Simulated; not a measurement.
# CoEuO3, a composed functional: a self-consistent calculation at fixed positions

Program: an electronic-structure code (development build), plane waves with its own PAW datasets. The cell is a slab in vacuum. It was generated, and needn't be a real material.

## Input

Lengths are in Å, energies in eV and positions fractional. Keys for the starting density, mixing and convergence are left out.

```yaml
crystal:
  lattice:
    - [3.803088, 0.0, 0.0]
    - [-0.059617, 3.858289, 0.0]
    - [0.0, 0.0, 19.09265818]
  atoms:
    - { symbol: Co, position: [0.537541, 0.547015, 0.44519731] }
    - { symbol: Eu, position: [0.006677, 0.032341, 0.55480269] }
    - { symbol: O, position: [0.994908, 0.50522, 0.45129647] }
    - { symbol: O, position: [0.480521, 0.988918, 0.46223715] }
    - { symbol: O, position: [0.479179, 0.487158, 0.5514105] }
kpoints:
  mp_grid: { grid: [5, 5, 1], shift: [0.0, 0.0, 0.0] }
magnetization:
  spin_polarized: false
scf:
  occupations: { method: fermi_dirac }
  lower_state_search: standard
hamiltonian:
  pseudopotentials: { kind: paw }
  xc: { exchange: r2scan, correlation: pbesol }
efield:
  axis: 3
  dipole_correction: true
  amplitude: 0.248
basis:
  ecutwfc: 500
```

## Result

- Free energy: -15629.0768 eV per cell, -3125.8154 eV per atom (its zero depends on the PAW datasets)
- Energy extrapolated to zero smearing: -15628.9905 eV per cell
- Valence electrons: 52
- k-points at the start of the run: 13
- Spin: not polarised

Electrons near each atom are the smooth valence density's integral over a sphere (radii in Å: Co 1.39, Eu 1.40, O 0.95). The spheres may overlap, only waves up to 11 Å⁻¹ are summed, and the values aren't ionic charges.

| Atom | Electrons |
|---|---|
| Co 1 | 17.37 |
| Eu 2 | 14.50 |
| O 3 | 5.67 |
| O 4 | 5.68 |
| O 5 | 5.58 |

Long-wave Fourier components of the smooth valence density, as its integral over the cell times exp(-iG·r), in electrons:

| h k l | d, Å | Re | Im |
|---|---|---|---|
| 0 0 1 | 19.093 | -48.7 | -1.47 |
| 0 0 2 | 9.546 | 39.7 | 3.01 |
| 0 0 3 | 6.364 | -26.6 | -4.56 |
| 0 0 4 | 4.773 | 12.0 | 5.90 |
| 0 1 0 | 3.858 | -7.00 | 1.76 |
| 0 0 5 | 3.818 | 1.94 | -6.80 |
| 1 0 0 | 3.803 | -6.92 | 1.56 |
| 0 1 1 | 3.782 | 8.86 | 5.07 |
| 0 1 -1 | 3.782 | 4.18 | -8.40 |
| 1 0 1 | 3.729 | 7.96 | 4.69 |
| 1 0 -1 | 3.729 | 5.32 | -7.59 |
| 0 1 2 | 3.577 | -9.48 | -10.9 |
| 0 1 -2 | 3.577 | -0.83 | 13.8 |
| 1 0 2 | 3.533 | -8.26 | -10.2 |

This state isn't known to be the ground state.
